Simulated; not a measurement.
# Sr2V2O6, r2SCAN: a self-consistent calculation at fixed positions

Program: an electronic-structure code (development build), plane waves with its own PAW datasets. The cell matches entry 1512118 of the Crystallography Open Database, at 0.978 times its volume per atom.

## Input

Lengths are in Å, energies in eV and positions fractional. Keys for the starting density, mixing and convergence are left out.

```yaml
crystal:
  lattice:
    - [3.81348188, 0.0, 0.0]
    - [0.0, 7.62696377, 0.0]
    - [0.0, 0.0, 3.81348188]
  atoms:
    - { symbol: Sr, position: [0.0, 0.0, 0.0] }
    - { symbol: Sr, position: [0.0, 0.5, 0.0] }
    - { symbol: V, position: [0.5, 0.25, 0.5], spin: 2.0 }
    - { symbol: V, position: [0.5, 0.75, 0.5], spin: 2.0 }
    - { symbol: O, position: [0.5, 0.0, 0.5] }
    - { symbol: O, position: [0.5, 0.5, 0.5] }
    - { symbol: O, position: [0.0, 0.25, 0.5] }
    - { symbol: O, position: [0.0, 0.75, 0.5] }
    - { symbol: O, position: [0.5, 0.25, 0.0] }
    - { symbol: O, position: [0.5, 0.75, 0.0] }
kpoints:
  mp_grid: { grid: [5, 3, 5], shift: [0.0, 0.5, 0.0] }
magnetization:
  spin_polarized: true
scf:
  occupations: { method: gaussian, width: 0.0543 }
hamiltonian:
  pseudopotentials: { kind: paw }
  xc: r2scan
basis:
  ecutwfc: 500
```

## Result

- Free energy: -16370.6448 eV per cell, -1637.0645 eV per atom (its zero depends on the PAW datasets)
- Energy extrapolated to zero smearing: -16370.6429 eV per cell
- Valence electrons: 82
- k-points at the start of the run: 12
- Spin: collinear
- Total spin moment of the cell: about 2.0 μB

Electrons near each atom are the smooth valence density's integral over a sphere (radii in Å: Sr 1.40, V 1.40, O 0.95). The spheres may overlap, only waves up to 11 Å⁻¹ are summed, and the values aren't ionic charges. The spin moments are the program's own, from other spheres that don't overlap.

| Atom | Electrons | Spin moment, μB |
|---|---|---|
| Sr 1 | 8.09 | 0.00 |
| Sr 2 | 8.09 | 0.00 |
| V 3 | 13.62 | 0.81 |
| V 4 | 13.62 | 0.81 |
| O 5 | 5.80 | -0.02 |
| O 6 | 5.80 | -0.02 |
| O 7 | 5.80 | -0.02 |
| O 8 | 5.80 | -0.02 |
| O 9 | 5.80 | -0.02 |
| O 10 | 5.80 | -0.02 |

Long-wave Fourier components of the smooth valence density, as its integral over the cell times exp(-iG·r), in electrons:

| h k l | d, Å | Re | Im |
|---|---|---|---|
| 0 2 0 | 3.813 | -17.2 | 0.00 |
| 0 0 1 | 3.813 | -17.2 | 0.00 |
| 1 0 0 | 3.813 | -17.2 | 0.00 |
| 0 2 1 | 2.696 | 14.7 | 0.00 |
| 0 2 -1 | 2.696 | 14.7 | 0.00 |
| 1 2 0 | 2.696 | 14.7 | 0.00 |
| 1 -2 0 | 2.696 | 14.7 | 0.00 |
| 1 0 1 | 2.696 | 14.7 | 0.00 |
| 1 0 -1 | 2.696 | 14.7 | 0.00 |
| 1 2 1 | 2.202 | 14.0 | 0.00 |
| 1 2 -1 | 2.202 | 14.0 | 0.00 |
| 1 -2 1 | 2.202 | 14.0 | 0.00 |
| 1 -2 -1 | 2.202 | 14.0 | 0.00 |
| 0 4 0 | 1.907 | 31.8 | 0.00 |

This state isn't known to be the ground state.
